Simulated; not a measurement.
# CuPdNd2Si2, r2SCAN: a self-consistent calculation at fixed positions

Program: an electronic-structure code (development build), plane waves with its own PAW datasets. The cell is a crystal's, with a point defect. It was generated, and needn't be a real material.

## Input

Lengths are in Å, energies in eV and positions fractional. Keys for the starting density, mixing and convergence are left out.

```yaml
crystal:
  lattice:
    - [4.395722, -0.121574, 0.052182]
    - [-2.303147, 3.851262, 0.011203]
    - [0.093718, 0.077342, 7.616304]
  atoms:
    - { symbol: Cu, position: [0.29449, 0.636302, 0.269166] }
    - { symbol: Pd, position: [0.652154, 0.334817, 0.785245] }
    - { symbol: Nd, position: [0.05809, 0.031809, 0.004522] }
    - { symbol: Nd, position: [0.020836, 0.000432, 0.49725] }
    - { symbol: Si, position: [0.33052, 0.691007, 0.735965] }
    - { symbol: Si, position: [0.689171, 0.388766, 0.219156] }
kpoints:
  mp_grid: { grid: [5, 5, 3], shift: [0.0, 0.5, 0.5] }
magnetization:
  spin_polarized: false
scf:
  occupations: { method: fermi_dirac }
  lower_state_search: standard
hamiltonian:
  pseudopotentials: { kind: paw }
  xc: r2scan
basis:
  ecutwfc: 500
```

## Result

- Free energy: -29583.9249 eV per cell, -4930.6541 eV per atom (its zero depends on the PAW datasets)
- Valence electrons: 73
- Spin: not polarised

Electrons near each atom are the smooth valence density's integral over a sphere (radii in Å: Cu 1.40, Pd 1.40, Nd 1.40, Si 1.40). The spheres may overlap, only waves up to 11 Å⁻¹ are summed, and the values aren't ionic charges.

| Atom | Electrons |
|---|---|
| Cu 1 | 18.62 |
| Pd 2 | 17.44 |
| Nd 3 | 11.57 |
| Nd 4 | 11.46 |
| Si 5 | 3.35 |
| Si 6 | 3.37 |

Long-wave Fourier components of the smooth valence density, as its integral over the cell times exp(-iG·r), in electrons:

| h k l | d, Å | Re | Im |
|---|---|---|---|
| 0 0 1 | 7.613 | 1.85 | -2.17 |
| 1 -1 0 | 3.893 | 0.63 | -2.05 |
| 0 0 2 | 3.807 | -14.6 | 8.39 |
| 0 1 0 | 3.785 | -2.95 | -0.83 |
| 1 0 0 | 3.709 | 2.09 | -8.18 |
| 1 -1 1 | 3.482 | 21.5 | -2.57 |
| 1 -1 -1 | 3.450 | -21.8 | -7.22 |
| 0 1 1 | 3.418 | 19.4 | -1.71 |
| 1 0 1 | 3.376 | -23.8 | -0.69 |
| 0 1 -1 | 3.362 | -20.3 | -9.54 |
| 1 0 -1 | 3.294 | 20.5 | 6.13 |
| 1 -1 2 | 2.737 | 24.6 | -7.66 |
| 0 1 2 | 2.713 | 27.1 | -7.55 |
| 1 -1 -2 | 2.706 | 22.0 | -0.41 |

This state isn't known to be the ground state.
